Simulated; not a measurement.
# Fe4S4As4, a composed functional: a self-consistent calculation at fixed positions

Program: an electronic-structure code (development build), plane waves with its own PAW datasets. The cell is a crystal's, with a point defect. It was generated, and needn't be a real material.

## Input

Lengths are in Å, energies in eV and positions fractional. Keys for the starting density, mixing and convergence are left out.

```yaml
crystal:
  lattice:
    - [5.698082, 0.065655, 0.06915]
    - [0.064815, 5.69967, 0.024225]
    - [-2.103923, -0.002091, 5.360935]
  atoms:
    - { symbol: Fe, position: [0.260396, 0.000574, 0.279441] }
    - { symbol: Fe, position: [0.729153, 0.980545, 0.706406] }
    - { symbol: S, position: [0.264289, 0.497622, 0.781617] }
    - { symbol: Fe, position: [0.731904, 0.513626, 0.198453] }
    - { symbol: As, position: [0.171555, 0.342283, 0.351374] }
    - { symbol: As, position: [0.848608, 0.634822, 0.631763] }
    - { symbol: As, position: [0.170422, 0.141724, 0.869438] }
    - { symbol: As, position: [0.85729, 0.856571, 0.132484] }
    - { symbol: S, position: [0.324068, 0.629714, 0.159312] }
    - { symbol: S, position: [0.627324, 0.382207, 0.812807] }
    - { symbol: Fe, position: [0.352366, 0.857628, 0.670522] }
    - { symbol: S, position: [0.646994, 0.116319, 0.311473] }
kpoints:
  mp_grid: { grid: [4, 3, 4], shift: [0.0, 0.5, 0.5] }
magnetization:
  spin_polarized: false
scf:
  occupations: { method: fermi_dirac }
  lower_state_search: "off"
hamiltonian:
  pseudopotentials: { kind: paw }
  xc: { exchange: r2scan, correlation: pbesol }
basis:
  ecutwfc: 500
```

## Result

- Free energy: -41069.1852 eV per cell, -3422.4321 eV per atom (its zero depends on the PAW datasets)
- Energy extrapolated to zero smearing: -41069.0164 eV per cell
- Valence electrons: 148
- k-points at the start of the run: 24
- Spin: not polarised

Electrons near each atom are the smooth valence density's integral over a sphere (radii in Å: Fe 1.40, S 1.32, As 1.40). The spheres may overlap, only waves up to 11 Å⁻¹ are summed, and the values aren't ionic charges.

| Atom | Electrons |
|---|---|
| Fe 1 | 16.68 |
| Fe 2 | 16.30 |
| S 3 | 6.01 |
| Fe 4 | 16.30 |
| As 5 | 14.46 |
| As 6 | 14.44 |
| As 7 | 14.35 |
| As 8 | 14.48 |
| S 9 | 5.64 |
| S 10 | 5.68 |
| Fe 11 | 15.88 |
| S 12 | 5.56 |

Long-wave Fourier components of the smooth valence density, as its integral over the cell times exp(-iG·r), in electrons:

| h k l | d, Å | Re | Im |
|---|---|---|---|
| 0 1 0 | 5.698 | 16.1 | 10.2 |
| 0 0 1 | 5.386 | -4.29 | -1.86 |
| 1 0 0 | 5.328 | 6.65 | -0.92 |
| 1 0 -1 | 4.713 | 7.65 | 10.9 |
| 1 1 0 | 3.940 | -23.1 | -17.7 |
| 0 1 1 | 3.930 | -7.21 | 8.56 |
| 0 1 -1 | 3.898 | 8.81 | -15.8 |
| 1 -1 0 | 3.846 | 15.5 | -12.4 |
| 1 1 -1 | 3.658 | 19.6 | 1.02 |
| 1 -1 -1 | 3.606 | 33.3 | 7.05 |
| 1 0 1 | 3.255 | -0.13 | -1.55 |
| 1 1 1 | 2.851 | 3.13 | 1.10 |
| 0 2 0 | 2.849 | 24.0 | 8.37 |
| 1 0 -2 | 2.842 | -30.8 | -3.74 |

This state isn't known to be the ground state.
